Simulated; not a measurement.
# Fe2, PBEsol with spin-orbit coupling: a self-consistent calculation at fixed positions

Program: an electronic-structure code (development build), plane waves with its own PAW datasets. The cell is a known structure type with other elements put in, at an estimated volume. It was generated, and needn't be a real material.

## Input

Lengths are in Å, energies in eV and positions fractional. Keys for the starting density, mixing and convergence are left out.

```yaml
crystal:
  lattice:
    - [2.44471, 0.05381758, 0.00507065]
    - [-1.15242217, 2.24439539, 0.08667304]
    - [0.01100173, 0.07184137, 4.11218131]
  atoms:
    - { symbol: Fe, position: [0.360097551, 0.696771086, 0.258243154], spin: 2.3, spin_axis: [0.20758, 0.9753, -0.07555] }
    - { symbol: Fe, position: [0.684099321, 0.356960995, 0.755374723], spin: 2.3, spin_axis: [0.16278, 0.40844, -0.89815] }
kpoints:
  mp_grid: { grid: [8, 8, 5], shift: [0.5, 0.0, 0.5] }
magnetization:
  noncollinear: true
  spin_orbit: true
scf:
  occupations: { method: fermi_dirac, width: 0.1401 }
hamiltonian:
  pseudopotentials: { kind: paw_fr }
  xc: pbesol
basis:
  ecutwfc: 420
```

## Result

The moments were held by a constraint that the input above leaves out: spin_locking {"lock_directions": true}.

- Free energy: -8897.7499 eV per cell, -4448.8749 eV per atom (its zero depends on the PAW datasets)
- Energy extrapolated to zero smearing: -8897.6343 eV per cell
- Valence electrons: 32
- k-points at the start of the run: 320
- Spin: spinor wavefunctions
- Total spin moment of the cell: about (0.7, 2.5, -1.7) μB

Electrons near each atom are the smooth valence density's integral over a sphere (radii in Å: Fe 1.40). The spheres may overlap, only waves up to 11 Å⁻¹ are summed, and the values aren't ionic charges. The spin moments are the program's own, under a smooth weight round each atom that overlaps its neighbours', so an atom can show some of a neighbour's spin and they needn't add up to the total.

| Atom | Electrons | Spin moment (x, y, z), μB |
|---|---|---|
| Fe 1 | 16.06 | 0.36, 1.71, -0.15 |
| Fe 2 | 16.06 | 0.29, 0.73, -1.57 |

Long-wave Fourier components of the smooth valence density, as its integral over the cell times exp(-iG·r), in electrons:

| h k l | d, Å | Re | Im |
|---|---|---|---|
| 0 0 1 | 4.106 | -0.24 | 0.01 |
| 0 1 0 | 2.267 | -8.91 | 1.52 |
| 1 0 0 | 2.199 | -9.48 | 1.32 |
| 1 -1 0 | 2.104 | -8.59 | -0.26 |
| 0 0 2 | 2.053 | -17.0 | 1.46 |
| 0 1 1 | 2.034 | 14.6 | -3.14 |
| 1 0 1 | 1.962 | -13.6 | 2.50 |
| 0 1 -1 | 1.939 | -14.0 | 1.77 |
| 1 0 -1 | 1.915 | 13.6 | -1.31 |
| 1 -1 -1 | 1.891 | -13.6 | -0.99 |
| 1 -1 1 | 1.854 | 13.5 | -0.17 |
| 0 1 2 | 1.567 | 5.68 | -1.48 |
| 1 0 2 | 1.523 | 6.37 | -1.45 |
| 1 -1 -2 | 1.488 | 5.90 | 0.69 |
